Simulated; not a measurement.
# Cl6Ti2Hg2, r2SCAN: a self-consistent calculation at fixed positions

Program: an electronic-structure code (development build), plane waves with its own PAW datasets. The cell is a known structure type with other elements put in, then strained and with its atoms displaced. It was generated, and needn't be a real material.

## Input

Lengths are in Å, energies in eV and positions fractional. Keys for the starting density, mixing and convergence are left out.

```yaml
crystal:
  lattice:
    - [3.208613, 5.580121, -0.017203]
    - [-3.234382, 5.594999, -0.016587]
    - [-3.226312, 1.853506, 5.566715]
  atoms:
    - { symbol: Cl, position: [0.667154, 0.0835, 0.755608] }
    - { symbol: Cl, position: [0.256714, 0.905719, 0.745541] }
    - { symbol: Cl, position: [0.848531, 0.499364, 0.751598] }
    - { symbol: Cl, position: [0.749098, 0.094567, 0.252409] }
    - { symbol: Cl, position: [0.335624, 0.913423, 0.258771] }
    - { symbol: Cl, position: [0.165896, 0.499665, 0.255539] }
    - { symbol: Ti, position: [0.004579, 0.991404, 0.003702] }
    - { symbol: Ti, position: [0.496861, 0.003434, 0.505067] }
    - { symbol: Hg, position: [0.242166, 0.494114, 0.758426] }
    - { symbol: Hg, position: [0.766896, 0.497689, 0.227019] }
kpoints:
  mp_grid: { grid: [4, 4, 3], shift: [0.5, 0.0, 0.5] }
magnetization:
  spin_polarized: false
scf:
  occupations: { method: gaussian, width: 0.0462 }
  lower_state_search: "off"
hamiltonian:
  pseudopotentials: { kind: paw }
  xc: r2scan
basis:
  ecutwfc: 500
```

## Result

- Free energy: -39175.5182 eV per cell, -3917.5518 eV per atom (its zero depends on the PAW datasets)
- Energy extrapolated to zero smearing: -39175.5153 eV per cell
- Valence electrons: 106
- k-points at the start of the run: 24
- Spin: not polarised

Electrons near each atom are the smooth valence density's integral over a sphere (radii in Å: Cl 1.28, Ti 1.40, Hg 1.40). The spheres may overlap, only waves up to 11 Å⁻¹ are summed, and the values aren't ionic charges.

| Atom | Electrons |
|---|---|
| Cl 1 | 6.34 |
| Cl 2 | 6.35 |
| Cl 3 | 6.35 |
| Cl 4 | 6.34 |
| Cl 5 | 6.33 |
| Cl 6 | 6.37 |
| Ti 7 | 10.97 |
| Ti 8 | 11.05 |
| Hg 9 | 18.64 |
| Hg 10 | 18.64 |

Long-wave Fourier components of the smooth valence density, as its integral over the cell times exp(-iG·r), in electrons:

| h k l | d, Å | Re | Im |
|---|---|---|---|
| 0 0 1 | 5.572 | 2.88 | 0.22 |
| 1 1 0 | 5.309 | -2.98 | 0.39 |
| 0 1 1 | 5.299 | -3.64 | 0.36 |
| 1 0 0 | 5.280 | 2.73 | -0.75 |
| 0 1 0 | 4.654 | -6.64 | -0.47 |
| 1 0 -1 | 4.642 | -5.95 | 3.19 |
| 1 1 1 | 4.632 | -6.78 | -1.88 |
| 1 1 -1 | 3.356 | 36.9 | 0.01 |
| 0 1 2 | 3.343 | 36.7 | 2.66 |
| 1 0 1 | 3.338 | 37.1 | 0.71 |
| 1 2 1 | 3.231 | 31.6 | 2.41 |
| 1 -1 -1 | 3.221 | 32.6 | -2.07 |
| 2 1 0 | 3.218 | 31.4 | -0.67 |
| 0 1 -1 | 2.873 | -2.46 | 0.32 |

This state isn't known to be the ground state.
